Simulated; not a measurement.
# Ni, PBE: a self-consistent calculation at fixed positions

Program: an electronic-structure code (development build), plane waves with its own PAW datasets. The system is an isolated atom, molecule or cluster in a periodic box.

## Input

Lengths are in Å, energies in eV and positions fractional. Keys for the starting density, mixing and convergence are left out.

```yaml
crystal:
  lattice:
    - [6.619898, 0.0, 0.0]
    - [0.0, 7.487044, 0.0]
    - [0.0, 0.0, 8.997064]
  atoms:
    - { symbol: Ni, position: [0.50124, 0.476565, 0.432754] }
kpoints:
  mp_grid: { grid: [1, 1, 1], shift: [0.0, 0.0, 0.0] }
magnetization:
  spin_polarized: false
scf:
  occupations: { method: fermi_dirac }
  lower_state_search: "off"
hamiltonian:
  pseudopotentials: { kind: paw }
  xc: pbe
basis:
  ecutwfc: 420
```

## Result

- Free energy: -5834.7565 eV per cell, -5834.7565 eV per atom (its zero depends on the PAW datasets)
- Energy extrapolated to zero smearing: -5834.5210 eV per cell
- Valence electrons: 18
- k-points at the start of the run: 1
- Spin: not polarised

Electrons near each atom are the smooth valence density's integral over a sphere (radii in Å: Ni 1.38). The spheres may overlap, only waves up to 11 Å⁻¹ are summed, and the values aren't ionic charges.

| Atom | Electrons |
|---|---|
| Ni 1 | 16.81 |

Long-wave Fourier components of the smooth valence density, as its integral over the cell times exp(-iG·r), in electrons:

| h k l | d, Å | Re | Im |
|---|---|---|---|
| 0 0 1 | 8.997 | -15.8 | -7.09 |
| 0 1 0 | 7.487 | -16.8 | -2.50 |
| 1 0 0 | 6.620 | -16.7 | 0.13 |
| 0 1 1 | 5.755 | 13.8 | 8.86 |
| 0 1 -1 | 5.755 | 15.8 | -4.46 |
| 1 0 1 | 5.332 | 14.8 | 6.52 |
| 1 0 -1 | 5.332 | 14.7 | -6.75 |
| 1 1 0 | 4.959 | 15.8 | 2.22 |
| 1 -1 0 | 4.959 | 15.8 | -2.46 |
| 0 0 2 | 4.498 | 10.4 | 11.7 |
| 1 1 1 | 4.343 | -13.1 | -8.24 |
| 1 1 -1 | 4.343 | -14.8 | 4.32 |
| 1 -1 1 | 4.343 | -14.9 | -4.09 |
| 1 -1 -1 | 4.343 | -13.0 | 8.44 |

This state isn't known to be the ground state.
